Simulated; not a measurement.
# GeSc, r2SCAN: a self-consistent calculation at fixed positions

Program: an electronic-structure code (development build), plane waves with its own PAW datasets. The cell is a known structure type with other elements put in, at an estimated volume. It was generated, and needn't be a real material.

## Input

Lengths are in Å, energies in eV and positions fractional. Keys for the starting density, mixing and convergence are left out.

```yaml
crystal:
  lattice:
    - [0.0, 2.685387, 2.685387]
    - [2.685387, 0.0, 2.685387]
    - [2.685387, 2.685387, 0.0]
  atoms:
    - { symbol: Ge, position: [0.5, 0.5, 0.5] }
    - { symbol: Sc, position: [0.0, 0.0, 0.0] }
kpoints:
  mp_grid: { grid: [6, 6, 6], shift: [0.0, 0.0, 0.0] }
magnetization:
  spin_polarized: false
scf:
  occupations: { method: fermi_dirac, width: 0.1022 }
  lower_state_search: "off"
hamiltonian:
  pseudopotentials: { kind: paw }
  xc: r2scan
basis:
  ecutwfc: 500
```

## Result

- Free energy: -6444.7114 eV per cell, -3222.3557 eV per atom (its zero depends on the PAW datasets)
- Energy extrapolated to zero smearing: -6444.6905 eV per cell
- Valence electrons: 25
- k-points at the start of the run: 16
- Spin: not polarised

Electrons near each atom are the smooth valence density's integral over a sphere (radii in Å: Ge 1.40, Sc 1.40). The spheres may overlap, only waves up to 11 Å⁻¹ are summed, and the values aren't ionic charges.

| Atom | Electrons |
|---|---|
| Ge 1 | 13.24 |
| Sc 2 | 9.73 |

Long-wave Fourier components of the smooth valence density, as the integral over the cell of the density times exp(-iG·r), in electrons:

| h k l | d, Å | Re | Im |
|---|---|---|---|
| 0 0 1 | 3.101 | -3.43 | 0.00 |
| 0 1 0 | 3.101 | -3.43 | 0.00 |
| 1 0 0 | 3.101 | -3.43 | 0.00 |
| 1 1 1 | 3.101 | -3.43 | 0.00 |
| 0 1 1 | 2.685 | 14.7 | 0.00 |
| 1 0 1 | 2.685 | 14.7 | 0.00 |
| 1 1 0 | 2.685 | 14.7 | 0.00 |
| 0 1 -1 | 1.899 | 10.7 | 0.00 |
| 1 0 -1 | 1.899 | 10.7 | 0.00 |
| 1 1 2 | 1.899 | 10.7 | 0.00 |
| 1 2 1 | 1.899 | 10.7 | 0.00 |
| 1 -1 0 | 1.899 | 10.7 | 0.00 |
| 2 1 1 | 1.899 | 10.7 | 0.00 |
| 0 1 2 | 1.619 | -3.14 | 0.00 |

This state isn't known to be the ground state.
